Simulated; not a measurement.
# LaO4H4, PBE: a self-consistent calculation at fixed positions

Program: an electronic-structure code (development build), plane waves with its own PAW datasets. The system is an isolated atom, molecule or cluster in a periodic box.

## Input

Lengths are in Å, energies in eV and positions fractional. Keys for the starting density, mixing and convergence are left out.

```yaml
crystal:
  lattice:
    - [13.536409, 0.0, 0.0]
    - [0.0, 12.969344, 0.0]
    - [0.0, 0.0, 12.293153]
  atoms:
    - { symbol: La, position: [0.467232808, 0.546195004, 0.466284162], spin: 1.0 }
    - { symbol: O, position: [0.459722737, 0.367754808, 0.365447608] }
    - { symbol: H, position: [0.426779394, 0.310279817, 0.40511131] }
    - { symbol: O, position: [0.382093772, 0.689720183, 0.342915898] }
    - { symbol: H, position: [0.311728466, 0.674232411, 0.326872955] }
    - { symbol: O, position: [0.647103495, 0.599830364, 0.502464872] }
    - { symbol: H, position: [0.688271534, 0.552772075, 0.549108537] }
    - { symbol: O, position: [0.369240828, 0.533083724, 0.652036178] }
    - { symbol: H, position: [0.341198778, 0.465029253, 0.673127045] }
kpoints:
  mp_grid: { grid: [1, 1, 1], shift: [0.0, 0.0, 0.0] }
magnetization:
  spin_polarized: true
scf:
  occupations: { method: gaussian, width: 0.0185 }
hamiltonian:
  pseudopotentials: { kind: paw }
  xc: pbe
basis:
  ecutwfc: 420
```

## Result

- Free energy: -8582.2540 eV per cell, -953.5838 eV per atom (its zero depends on the PAW datasets)
- Energy extrapolated to zero smearing: -8582.2515 eV per cell
- Valence electrons: 39
- k-points at the start of the run: 1
- Spin: collinear
- Total spin moment of the cell: about 1.0 μB

Electrons near each atom are the smooth valence density's integral over a sphere (radii in Å: La 1.40, O 0.95, H 0.66). The spheres may overlap, only waves up to 11 Å⁻¹ are summed, and the values aren't ionic charges. The spin moments are the program's own, from other spheres that don't overlap.

| Atom | Electrons | Spin moment, μB |
|---|---|---|
| La 1 | 7.97 | -0.01 |
| O 2 | 5.65 | 0.08 |
| H 3 | 0.98 | 0.00 |
| O 4 | 5.64 | 0.10 |
| H 5 | 0.99 | 0.00 |
| O 6 | 5.65 | 0.08 |
| H 7 | 0.96 | 0.00 |
| O 8 | 5.65 | 0.09 |
| H 9 | 0.98 | 0.00 |

Long-wave Fourier components of the smooth valence density, as its integral over the cell times exp(-iG·r), in electrons:

| h k l | d, Å | Re | Im |
|---|---|---|---|
| 1 0 0 | 13.536 | -29.9 | -8.36 |
| 0 1 0 | 12.969 | -29.1 | 8.98 |
| 0 0 1 | 12.293 | -28.8 | -6.92 |
| 1 1 0 | 9.365 | 23.6 | 0.21 |
| 1 -1 0 | 9.365 | 21.1 | 10.2 |
| 1 0 1 | 9.100 | 20.5 | 9.81 |
| 1 0 -1 | 9.100 | 24.1 | -3.85 |
| 0 1 1 | 8.922 | 23.2 | -5.51 |
| 0 1 -1 | 8.922 | 21.2 | -8.24 |
| 1 1 1 | 7.449 | -17.6 | -2.35 |
| 1 1 -1 | 7.449 | -15.5 | 7.07 |
| 1 -1 1 | 7.449 | -19.3 | -5.83 |
| 1 -1 -1 | 7.449 | -16.7 | -5.42 |
| 2 0 0 | 6.768 | 10.3 | 13.6 |

This state isn't known to be the ground state.
